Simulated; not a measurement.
# Ge2Li2AlSn, a composed functional: a self-consistent calculation at fixed positions

Program: an electronic-structure code (development build), plane waves with its own PAW datasets. The cell is a crystal's, with a point defect. It was generated, and needn't be a real material.

## Input

Lengths are in Å, energies in eV and positions fractional. Keys for the starting density, mixing and convergence are left out.

```yaml
crystal:
  lattice:
    - [-3.082714, 6.162634, 3.080536]
    - [3.082359, -0.000604, 3.081389]
    - [3.082089, 3.081172, -0.000334]
  atoms:
    - { symbol: Ge, position: [0.255393, 0.754308, 0.475527] }
    - { symbol: Ge, position: [0.739533, 0.252277, 0.518518] }
    - { symbol: Li, position: [0.385861, 0.094771, 0.7435] }
    - { symbol: Li, position: [0.865288, 0.623722, 0.736513] }
    - { symbol: Al, position: [0.113522, 0.30073, 0.321566] }
    - { symbol: Sn, position: [0.621664, 0.866652, 0.296079] }
kpoints:
  mp_grid: { grid: [3, 5, 5], shift: [0.5, 0.0, 0.0] }
magnetization:
  spin_polarized: false
scf:
  occupations: { method: methfessel_paxton, width: 0.0973 }
  lower_state_search: "off"
hamiltonian:
  pseudopotentials: { kind: paw }
  xc: { exchange: { pbe: 0.41, slater: 0.59 }, correlation: lda }
basis:
  ecutwfc: 420
```

## Result

- Free energy: -15424.4493 eV per cell, -2570.7415 eV per atom (its zero depends on the PAW datasets)
- Energy extrapolated to zero smearing: -15424.4495 eV per cell
- Valence electrons: 51
- k-points at the start of the run: 38
- Spin: not polarised

Electrons near each atom are the smooth valence density's integral over a sphere (radii in Å: Ge 1.40, Li 1.40, Al 1.40, Sn 1.40). The spheres may overlap, only waves up to 11 Å⁻¹ are summed, and the values aren't ionic charges.

| Atom | Electrons |
|---|---|
| Ge 1 | 13.14 |
| Ge 2 | 13.21 |
| Li 3 | 2.80 |
| Li 4 | 2.73 |
| Al 5 | 1.96 |
| Sn 6 | 12.44 |

Long-wave Fourier components of the smooth valence density, as its integral over the cell times exp(-iG·r), in electrons:

| h k l | d, Å | Re | Im |
|---|---|---|---|
| 1 0 0 | 7.117 | -8.83 | 7.36 |
| 0 1 1 | 3.717 | 6.84 | -7.37 |
| 0 1 0 | 3.717 | 6.50 | 6.52 |
| 1 0 1 | 3.716 | 5.34 | 3.99 |
| 1 -1 0 | 3.559 | -21.1 | 5.36 |
| 0 0 1 | 3.558 | -24.3 | -6.08 |
| 2 0 0 | 3.558 | -20.7 | -6.89 |
| 1 1 1 | 3.558 | -18.6 | 5.69 |
| 1 -1 -1 | 3.082 | 7.20 | -1.17 |
| 2 0 1 | 3.081 | 7.45 | 2.99 |
| 1 1 0 | 3.081 | 7.25 | -1.34 |
| 2 -1 0 | 2.828 | -2.88 | -4.65 |
| 1 0 -1 | 2.828 | 0.09 | -6.46 |
| 2 1 1 | 2.827 | -6.66 | -3.81 |

This state isn't known to be the ground state.
